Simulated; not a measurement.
# Ni5Nd2Si4, PBE: a self-consistent calculation at fixed positions

Program: an electronic-structure code (development build), plane waves with its own PAW datasets. The cell is a known structure type with other elements put in, then strained and with its atoms displaced. It was generated, and needn't be a real material.

## Input

Lengths are in Å, energies in eV and positions fractional. Keys for the starting density, mixing and convergence are left out.

```yaml
crystal:
  lattice:
    - [-0.008843, 5.400649, 0.202926]
    - [5.32266, -2.708811, 0.022847]
    - [0.883606, 2.479935, -5.974216]
  atoms:
    - { symbol: Ni, position: [0.531578, 0.529047, 0.483619] }
    - { symbol: Nd, position: [0.12758, 0.808116, 0.608326] }
    - { symbol: Nd, position: [0.94564, 0.207859, 0.356528] }
    - { symbol: Ni, position: [0.485242, 0.283322, 0.836749] }
    - { symbol: Ni, position: [0.042571, 0.683663, 0.131303] }
    - { symbol: Ni, position: [0.578646, 0.762677, 0.128321] }
    - { symbol: Ni, position: [0.939111, 0.336078, 0.856327] }
    - { symbol: Si, position: [0.417078, 0.041497, 0.15021] }
    - { symbol: Si, position: [0.565671, 0.926438, 0.862444] }
    - { symbol: Si, position: [0.373349, 0.598924, 0.844636] }
    - { symbol: Si, position: [0.655447, 0.417288, 0.137219] }
kpoints:
  mp_grid: { grid: [4, 4, 3], shift: [0.5, 0.0, 0.5] }
magnetization:
  spin_polarized: false
scf:
  occupations: { method: fermi_dirac }
  lower_state_search: "off"
hamiltonian:
  pseudopotentials: { kind: paw }
  xc: pbe
basis:
  ecutwfc: 420
```

## Result

- Free energy: -46398.6475 eV per cell, -4218.0589 eV per atom (its zero depends on the PAW datasets)
- Energy extrapolated to zero smearing: -46397.9641 eV per cell
- Valence electrons: 134
- k-points at the start of the run: 24
- Spin: not polarised

Electrons near each atom are the smooth valence density's integral over a sphere (radii in Å: Ni 1.38, Nd 1.40, Si 1.40). The spheres may overlap, only waves up to 11 Å⁻¹ are summed, and the values aren't ionic charges.

| Atom | Electrons |
|---|---|
| Ni 1 | 17.66 |
| Nd 2 | 11.54 |
| Nd 3 | 11.48 |
| Ni 4 | 17.93 |
| Ni 5 | 18.24 |
| Ni 6 | 18.18 |
| Ni 7 | 18.16 |
| Si 8 | 4.59 |
| Si 9 | 4.89 |
| Si 10 | 4.63 |
| Si 11 | 4.75 |

Long-wave Fourier components of the smooth valence density, as its integral over the cell times exp(-iG·r), in electrons:

| h k l | d, Å | Re | Im |
|---|---|---|---|
| 0 0 1 | 6.082 | 16.8 | -0.34 |
| 0 1 0 | 5.280 | -26.2 | 4.66 |
| 1 -1 0 | 4.650 | -3.35 | -2.59 |
| 1 0 0 | 4.492 | -6.62 | 7.18 |
| 1 0 1 | 4.460 | 9.27 | 1.00 |
| 1 -1 1 | 4.283 | -7.91 | -5.43 |
| 0 1 1 | 4.251 | 31.3 | -3.29 |
| 0 1 -1 | 3.767 | -28.2 | 4.30 |
| 1 -1 -1 | 3.296 | -31.4 | 6.27 |
| 1 0 -1 | 3.117 | 0.08 | 8.06 |
| 1 0 2 | 3.086 | -17.7 | -1.42 |
| 0 0 2 | 3.041 | 0.83 | 0.93 |
| 1 -2 0 | 2.953 | -8.64 | 0.41 |
| 1 -1 2 | 2.925 | 4.37 | 2.64 |

This state isn't known to be the ground state.
